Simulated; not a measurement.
# I4Te4Ga4, r2SCAN: a self-consistent calculation at fixed positions

Program: an electronic-structure code (development build), plane waves with its own PAW datasets. The cell is a known structure type with other elements put in, at an estimated volume. It was generated, and needn't be a real material.

## Input

Lengths are in Å, energies in eV and positions fractional. Keys for the starting density, mixing and convergence are left out.

```yaml
crystal:
  lattice:
    - [7.773177, 0.0, 0.0]
    - [0.0, 7.441113, 0.0]
    - [-3.677359, 0.0, 7.207889]
  atoms:
    - { symbol: I, position: [0.34, 0.3867, 0.6053] }
    - { symbol: I, position: [0.66, 0.8867, 0.8947] }
    - { symbol: I, position: [0.66, 0.6133, 0.3947] }
    - { symbol: I, position: [0.34, 0.1133, 0.1053] }
    - { symbol: Te, position: [0.8127, 0.3585, 0.0662] }
    - { symbol: Te, position: [0.1873, 0.8585, 0.4338] }
    - { symbol: Te, position: [0.1873, 0.6415, 0.9338] }
    - { symbol: Te, position: [0.8127, 0.1415, 0.5662] }
    - { symbol: Ga, position: [0.0378, 0.1956, 0.3896] }
    - { symbol: Ga, position: [0.9622, 0.6956, 0.1104] }
    - { symbol: Ga, position: [0.9622, 0.8044, 0.6104] }
    - { symbol: Ga, position: [0.0378, 0.3044, 0.8896] }
kpoints:
  mp_grid: { grid: [3, 3, 3], shift: [0.0, 0.0, 0.5] }
magnetization:
  spin_polarized: false
scf:
  occupations: { method: fermi_dirac }
  lower_state_search: "off"
hamiltonian:
  pseudopotentials: { kind: paw }
  xc: r2scan
basis:
  ecutwfc: 500
```

## Result

- Free energy: -73258.2667 eV per cell, -6104.8556 eV per atom (its zero depends on the PAW datasets)
- Energy extrapolated to zero smearing: -73258.2666 eV per cell
- Valence electrons: 184
- k-points at the start of the run: 10
- Spin: not polarised

Electrons near each atom are the smooth valence density's integral over a sphere (radii in Å: I 1.40, Te 1.40, Ga 1.40). The spheres may overlap, only waves up to 11 Å⁻¹ are summed, and the values aren't ionic charges.

| Atom | Electrons |
|---|---|
| I 1 | 15.09 |
| I 2 | 15.09 |
| I 3 | 15.09 |
| I 4 | 15.09 |
| Te 5 | 14.09 |
| Te 6 | 14.09 |
| Te 7 | 14.09 |
| Te 8 | 14.09 |
| Ga 9 | 11.90 |
| Ga 10 | 11.90 |
| Ga 11 | 11.90 |
| Ga 12 | 11.90 |

Long-wave Fourier components of the smooth valence density, as its integral over the cell times exp(-iG·r), in electrons:

| h k l | d, Å | Re | Im |
|---|---|---|---|
| 1 0 0 | 6.924 | 35.2 | 0.00 |
| 0 1 1 | 5.177 | -8.02 | 0.00 |
| 0 1 -1 | 5.177 | -8.02 | 0.00 |
| 1 1 0 | 5.069 | -3.52 | 0.00 |
| 1 -1 0 | 5.069 | 3.52 | 0.00 |
| 1 1 -1 | 5.003 | -4.09 | 0.00 |
| 1 -1 -1 | 5.003 | -4.09 | 0.00 |
| 1 0 -2 | 4.035 | 12.3 | 0.00 |
| 0 2 0 | 3.721 | -33.2 | 0.00 |
| 1 1 1 | 3.618 | -65.1 | 0.00 |
| 1 -1 1 | 3.618 | -65.1 | 0.00 |
| 0 0 2 | 3.604 | 47.9 | 0.00 |
| 1 1 -2 | 3.547 | -28.5 | 0.00 |
| 1 -1 -2 | 3.547 | 28.5 | 0.00 |

This state isn't known to be the ground state.
